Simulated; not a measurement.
# NaNbO3, revPBE0: a self-consistent calculation at fixed positions

Program: an electronic-structure code (development build), plane waves with its own PAW datasets. The cell is strained, with displaced atoms. It was generated, and needn't be a real material.

## Input

Lengths are in Å, energies in eV and positions fractional. Keys for the starting density, mixing and convergence are left out.

```yaml
crystal:
  lattice:
    - [3.865265, 0.006151, -0.022013]
    - [0.006151, 3.900671, -0.008225]
    - [-0.022013, -0.008225, 3.918369]
  atoms:
    - { symbol: Na, position: [0.010318, 0.998376, 0.009835] }
    - { symbol: Nb, position: [0.503311, 0.499779, 0.499528] }
    - { symbol: O, position: [0.489282, 0.503956, 0.991803] }
    - { symbol: O, position: [0.998199, 0.50075, 0.487665] }
    - { symbol: O, position: [0.500066, 0.997535, 0.520086] }
kpoints:
  mp_grid: { grid: [3, 3, 3], shift: [0, 0, 0] }
magnetization:
  spin_polarized: false
scf:
  occupations: { method: gaussian, width: 0.0646 }
hamiltonian:
  pseudopotentials: { kind: paw }
  xc: revpbe0
basis:
  ecutwfc: 420
```

## Result

The hybrid ran on the mesh above. Its free energy and density were then corrected to a 5×5×5 mesh, by adding the change that a revPBE run showed between the two meshes.

- Free energy: -7755.5954 eV per cell, -1551.1191 eV per atom (its zero depends on the PAW datasets)
- Valence electrons: 40
- k-points at the start of the run: 14
- Spin: not polarised

Electrons near each atom are the smooth valence density's integral over a sphere (radii in Å: Na 1.40, Nb 1.40, O 0.95). The spheres may overlap, only waves up to 11 Å⁻¹ are summed, and the values aren't ionic charges.

| Atom | Electrons |
|---|---|
| Na 1 | 8.22 |
| Nb 2 | 12.25 |
| O 3 | 5.84 |
| O 4 | 5.87 |
| O 5 | 5.85 |

Long-wave Fourier components of the smooth valence density, as the integral over the cell of the density times exp(-iG·r), in electrons:

| h k l | d, Å | Re | Im |
|---|---|---|---|
| 0 0 1 | 3.918 | -6.14 | 0.05 |
| 0 1 0 | 3.901 | -6.15 | 0.30 |
| 1 0 0 | 3.865 | -6.11 | -0.59 |
| 0 1 -1 | 2.770 | 8.12 | -0.18 |
| 1 0 -1 | 2.767 | 8.06 | 0.59 |
| 0 1 1 | 2.759 | 8.08 | 0.36 |
| 1 1 0 | 2.750 | 8.03 | -0.39 |
| 1 -1 0 | 2.741 | 7.99 | -0.23 |
| 1 0 1 | 2.736 | 7.98 | -2.36 |
| 1 1 -1 | 2.263 | 11.9 | 0.36 |
| 1 -1 -1 | 2.252 | 11.9 | 0.35 |
| 1 -1 1 | 2.241 | 11.7 | -0.36 |
| 1 1 1 | 2.239 | 11.8 | -0.35 |
| 0 0 2 | 1.959 | 17.6 | -0.59 |

This state isn't known to be the ground state.
